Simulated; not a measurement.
# O2Tb2Se, PBE: a self-consistent calculation at fixed positions

Program: an electronic-structure code (development build), plane waves with its own PAW datasets. The cell is a known structure type with other elements put in, then strained and with its atoms displaced. It was generated, and needn't be a real material.

## Input

Lengths are in Å, energies in eV and positions fractional. Keys for the starting density, mixing and convergence are left out.

```yaml
crystal:
  lattice:
    - [3.727388, 0.111337, -0.045956]
    - [-1.767274, 3.385368, -0.001961]
    - [-0.08172, -0.051208, 6.738031]
  atoms:
    - { symbol: O, position: [0.354788, 0.66446, 0.623442] }
    - { symbol: O, position: [0.66234, 0.325607, 0.379957] }
    - { symbol: Tb, position: [0.340586, 0.671349, 0.29176] }
    - { symbol: Tb, position: [0.672041, 0.353197, 0.715745] }
    - { symbol: Se, position: [0.997909, 0.013376, 0.004472] }
kpoints:
  mp_grid: { grid: [5, 5, 3], shift: [0.5, 0.5, 0.5] }
magnetization:
  spin_polarized: false
scf:
  occupations: { method: fermi_dirac, width: 0.0781 }
  lower_state_search: "off"
hamiltonian:
  pseudopotentials: { kind: paw }
  xc: pbe
basis:
  ecutwfc: 420
```

## Result

- Free energy: -26489.9037 eV per cell, -5297.9807 eV per atom (its zero depends on the PAW datasets)
- Energy extrapolated to zero smearing: -26489.4058 eV per cell
- Valence electrons: 66
- k-points at the start of the run: 38
- Spin: not polarised

Electrons near each atom are the smooth valence density's integral over a sphere (radii in Å: O 0.95, Tb 1.40, Se 1.40). The spheres may overlap, only waves up to 11 Å⁻¹ are summed, and the values aren't ionic charges.

| Atom | Electrons |
|---|---|
| O 1 | 5.70 |
| O 2 | 5.68 |
| Tb 3 | 16.98 |
| Tb 4 | 17.02 |
| Se 5 | 15.14 |

Long-wave Fourier components of the smooth valence density, as its integral over the cell times exp(-iG·r), in electrons:

| h k l | d, Å | Re | Im |
|---|---|---|---|
| 0 0 1 | 6.736 | -1.46 | -0.14 |
| 0 1 0 | 3.436 | -6.75 | -0.09 |
| 0 0 2 | 3.368 | -10.3 | 0.40 |
| 1 0 0 | 3.355 | -6.54 | 0.96 |
| 1 -1 0 | 3.197 | -3.94 | 1.06 |
| 0 1 -1 | 3.078 | 3.63 | 0.63 |
| 0 1 1 | 3.044 | 30.8 | -3.51 |
| 1 0 -1 | 3.037 | 32.1 | 0.15 |
| 1 0 1 | 2.970 | 3.13 | 0.32 |
| 1 -1 -1 | 2.904 | 1.80 | -0.34 |
| 1 -1 1 | 2.872 | 29.8 | 1.28 |
| 0 1 -2 | 2.422 | 19.1 | -1.12 |
| 1 0 -2 | 2.411 | 16.3 | 0.45 |
| 0 1 2 | 2.389 | 17.3 | -1.43 |

This state isn't known to be the ground state.
